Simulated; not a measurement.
# TiNaS2Os2P4, r2SCAN: a self-consistent calculation at fixed positions

Program: an electronic-structure code (development build), plane waves with its own PAW datasets. The cell is a stack of two films. It was generated, and needn't be a real material.

## Input

Lengths are in Å, energies in eV and positions fractional. Keys for the starting density, mixing and convergence are left out.

```yaml
crystal:
  lattice:
    - [3.285644, -0.030453, 0.028467]
    - [0.066014, -7.036782, -0.049184]
    - [0.067684, 0.053946, 7.818082]
  atoms:
    - { symbol: Ti, position: [0.486119, 0.811366, 0.222978] }
    - { symbol: Na, position: [0.515241, 0.322182, 0.215663] }
    - { symbol: S, position: [0.983243, 0.026903, 0.248092] }
    - { symbol: S, position: [0.996853, 0.630373, 0.178343] }
    - { symbol: Os, position: [0.44228, 0.099069, 0.571392] }
    - { symbol: Os, position: [0.928699, 0.595033, 0.816296] }
    - { symbol: P, position: [0.459696, 0.473331, 0.656252] }
    - { symbol: P, position: [0.455515, 0.729713, 0.473794] }
    - { symbol: P, position: [0.947559, 0.234635, 0.926307] }
    - { symbol: P, position: [0.985485, 0.961674, 0.731131] }
kpoints:
  mp_grid: { grid: [6, 3, 3], shift: [0.5, 0.0, 0.5] }
magnetization:
  spin_polarized: false
scf:
  occupations: { method: fermi_dirac }
  lower_state_search: "off"
hamiltonian:
  pseudopotentials: { kind: paw }
  xc: r2scan
basis:
  ecutwfc: 500
```

## Result

- Free energy: -31634.6856 eV per cell, -3163.4686 eV per atom (its zero depends on the PAW datasets)
- Energy extrapolated to zero smearing: -31634.6052 eV per cell
- Valence electrons: 85
- k-points at the start of the run: 27
- Spin: not polarised

Electrons near each atom are the smooth valence density's integral over a sphere (radii in Å: Ti 1.40, Na 1.40, S 1.32, Os 1.40, P 1.39). The spheres may overlap, only waves up to 11 Å⁻¹ are summed, and the values aren't ionic charges.

| Atom | Electrons |
|---|---|
| Ti 1 | 12.26 |
| Na 2 | 8.44 |
| S 3 | 5.57 |
| S 4 | 5.78 |
| Os 5 | 14.83 |
| Os 6 | 14.92 |
| P 7 | 5.08 |
| P 8 | 4.80 |
| P 9 | 4.16 |
| P 10 | 4.88 |

Long-wave Fourier components of the smooth valence density, as its integral over the cell times exp(-iG·r), in electrons:

| h k l | d, Å | Re | Im |
|---|---|---|---|
| 0 0 1 | 7.817 | -4.49 | -0.42 |
| 0 1 0 | 7.035 | 1.57 | 5.40 |
| 0 1 -1 | 5.266 | -16.0 | 11.5 |
| 0 1 1 | 5.193 | -10.3 | -1.76 |
| 0 0 2 | 3.908 | -21.1 | -9.62 |
| 0 2 0 | 3.518 | -0.32 | -12.1 |
| 0 1 -2 | 3.437 | 14.3 | -0.26 |
| 0 1 2 | 3.396 | 1.06 | -18.7 |
| 1 0 0 | 3.285 | -8.95 | 0.87 |
| 0 2 -1 | 3.225 | -22.2 | -9.55 |
| 0 2 1 | 3.191 | 13.5 | 19.6 |
| 1 0 1 | 3.047 | 11.5 | 19.7 |
| 1 0 -1 | 3.010 | 15.3 | -8.03 |
| 1 1 0 | 2.998 | -11.0 | 2.10 |

This state isn't known to be the ground state.
